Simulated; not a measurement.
# Sb2NdNi2, a composed functional: a self-consistent calculation at fixed positions

Program: an electronic-structure code (development build), plane waves with its own PAW datasets. The cell matches entry 1538980 of the Crystallography Open Database, at 1.042 times its volume per atom.

## Input

Lengths are in Å, energies in eV and positions fractional. Keys for the starting density, mixing and convergence are left out.

```yaml
crystal:
  lattice:
    - [-2.17689687, 2.17689687, 5.02029418]
    - [2.17689687, -2.17689687, 5.02029418]
    - [2.17689687, 2.17689687, -5.02029418]
  atoms:
    - { symbol: Sb, position: [0.375, 0.375, 0.0] }
    - { symbol: Sb, position: [0.625, 0.625, 0.0] }
    - { symbol: Nd, position: [0.0, 0.0, 0.0] }
    - { symbol: Ni, position: [0.75, 0.25, 0.5] }
    - { symbol: Ni, position: [0.25, 0.75, 0.5] }
kpoints:
  mp_grid: { grid: [5, 5, 6], shift: [0.5, 0.5, 0.0] }
magnetization:
  spin_polarized: false
scf:
  occupations: { method: fermi_dirac }
  lower_state_search: standard
hamiltonian:
  pseudopotentials: { kind: paw }
  xc: { exchange: r2scan, correlation: pbesol }
basis:
  ecutwfc: 500
```

## Result

- Free energy: -32071.8316 eV per cell, -6414.3663 eV per atom (its zero depends on the PAW datasets)
- Energy extrapolated to zero smearing: -32071.6411 eV per cell
- Valence electrons: 80
- k-points at the start of the run: 76 (the crystal's symmetry wasn't imposed)
- Spin: not polarised

Electrons near each atom are the smooth valence density's integral over a sphere (radii in Å: Sb 1.40, Nd 1.40, Ni 1.38). The spheres may overlap, only waves up to 11 Å⁻¹ are summed, and the values aren't ionic charges.

| Atom | Electrons |
|---|---|
| Sb 1 | 13.55 |
| Sb 2 | 13.55 |
| Nd 3 | 11.57 |
| Ni 4 | 17.84 |
| Ni 5 | 17.84 |

Long-wave Fourier components of the smooth valence density, as its integral over the cell times exp(-iG·r), in electrons:

| h k l | d, Å | Re | Im |
|---|---|---|---|
| 1 1 -1 | 5.020 | -22.1 | 0.00 |
| 0 1 -1 | 3.994 | -6.58 | 0.00 |
| 0 1 0 | 3.994 | -6.58 | 0.00 |
| 1 0 0 | 3.994 | -6.58 | 0.00 |
| 1 0 -1 | 3.994 | -6.58 | 0.00 |
| 1 -1 0 | 3.079 | -2.89 | 0.00 |
| 0 0 1 | 3.079 | -2.89 | 0.00 |
| 1 2 -2 | 2.654 | 16.8 | 0.00 |
| 1 2 -1 | 2.654 | 16.8 | 0.00 |
| 2 1 -2 | 2.654 | 16.8 | 0.00 |
| 2 1 -1 | 2.654 | 16.8 | 0.00 |
| 0 2 -1 | 2.624 | 30.9 | 0.00 |
| 1 1 -2 | 2.624 | 30.9 | 0.00 |
| 2 0 -1 | 2.624 | 30.9 | 0.00 |

This state isn't known to be the ground state.
